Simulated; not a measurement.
# Cr2V4O8, a composed functional: a self-consistent calculation at fixed positions

Program: an electronic-structure code (development build), plane waves with its own PAW datasets. The cell is a known structure type with other elements put in, at an estimated volume. It was generated, and needn't be a real material.

## Input

Lengths are in Å, energies in eV and positions fractional. Keys for the starting density, mixing and convergence are left out.

```yaml
crystal:
  lattice:
    - [0.0, 4.08914229, 4.08914229]
    - [4.08914229, 0.0, 4.08914229]
    - [4.08914229, 4.08914229, 0.0]
  atoms:
    - { symbol: Cr, position: [0.125, 0.125, 0.125] }
    - { symbol: Cr, position: [0.875, 0.875, 0.875] }
    - { symbol: V, position: [0.5, 0.5, 0.5] }
    - { symbol: V, position: [0.0, 0.5, 0.5] }
    - { symbol: V, position: [0.5, 0.5, 0.0] }
    - { symbol: V, position: [0.5, 0.0, 0.5] }
    - { symbol: O, position: [0.2633, 0.2633, 0.2633] }
    - { symbol: O, position: [0.2899, 0.7367, 0.7367] }
    - { symbol: O, position: [0.2633, 0.2633, 0.7101] }
    - { symbol: O, position: [0.7367, 0.2899, 0.7367] }
    - { symbol: O, position: [0.7101, 0.2633, 0.2633] }
    - { symbol: O, position: [0.7367, 0.7367, 0.7367] }
    - { symbol: O, position: [0.2633, 0.7101, 0.2633] }
    - { symbol: O, position: [0.7367, 0.7367, 0.2899] }
kpoints:
  mp_grid: { grid: [4, 4, 4], shift: [0.0, 0.0, 0.0] }
magnetization:
  spin_polarized: false
scf:
  occupations: { method: tetrahedron }
  lower_state_search: "off"
hamiltonian:
  pseudopotentials: { kind: paw }
  xc: { exchange: b88, correlation: pbe }
basis:
  ecutwfc: 420
```

## Result

- Free energy: -22993.5889 eV per cell, -1642.3992 eV per atom (its zero depends on the PAW datasets)
- Valence electrons: 128
- k-points at the start of the run: 8
- Spin: not polarised

Electrons near each atom are the smooth valence density's integral over a sphere (radii in Å: Cr 1.40, V 1.40, O 0.95). The spheres may overlap, only waves up to 11 Å⁻¹ are summed, and the values aren't ionic charges.

| Atom | Electrons |
|---|---|
| Cr 1 | 13.83 |
| Cr 2 | 13.83 |
| V 3 | 13.54 |
| V 4 | 13.54 |
| V 5 | 13.54 |
| V 6 | 13.54 |
| O 7 | 5.84 |
| O 8 | 5.84 |
| O 9 | 5.84 |
| O 10 | 5.84 |
| O 11 | 5.84 |
| O 12 | 5.84 |
| O 13 | 5.84 |
| O 14 | 5.84 |

Long-wave Fourier components of the smooth valence density, as its integral over the cell times exp(-iG·r), in electrons:

| h k l | d, Å | Re | Im |
|---|---|---|---|
| 0 0 1 | 4.722 | -10.0 | 0.00 |
| 0 1 0 | 4.722 | -10.0 | 0.00 |
| 1 0 0 | 4.722 | -10.0 | 0.00 |
| 1 1 1 | 4.722 | 10.0 | 0.00 |
| 0 1 -1 | 2.892 | 19.3 | 0.00 |
| 1 0 -1 | 2.892 | 19.3 | 0.00 |
| 1 1 2 | 2.892 | -19.3 | 0.00 |
| 1 2 1 | 2.892 | -19.3 | 0.00 |
| 1 -1 0 | 2.892 | 19.3 | 0.00 |
| 2 1 1 | 2.892 | -19.3 | 0.00 |
| 0 1 2 | 2.466 | -24.5 | 0.00 |
| 0 2 1 | 2.466 | -24.5 | 0.00 |
| 1 0 2 | 2.466 | -24.5 | 0.00 |
| 1 2 2 | 2.466 | -24.5 | 0.00 |

This state isn't known to be the ground state.
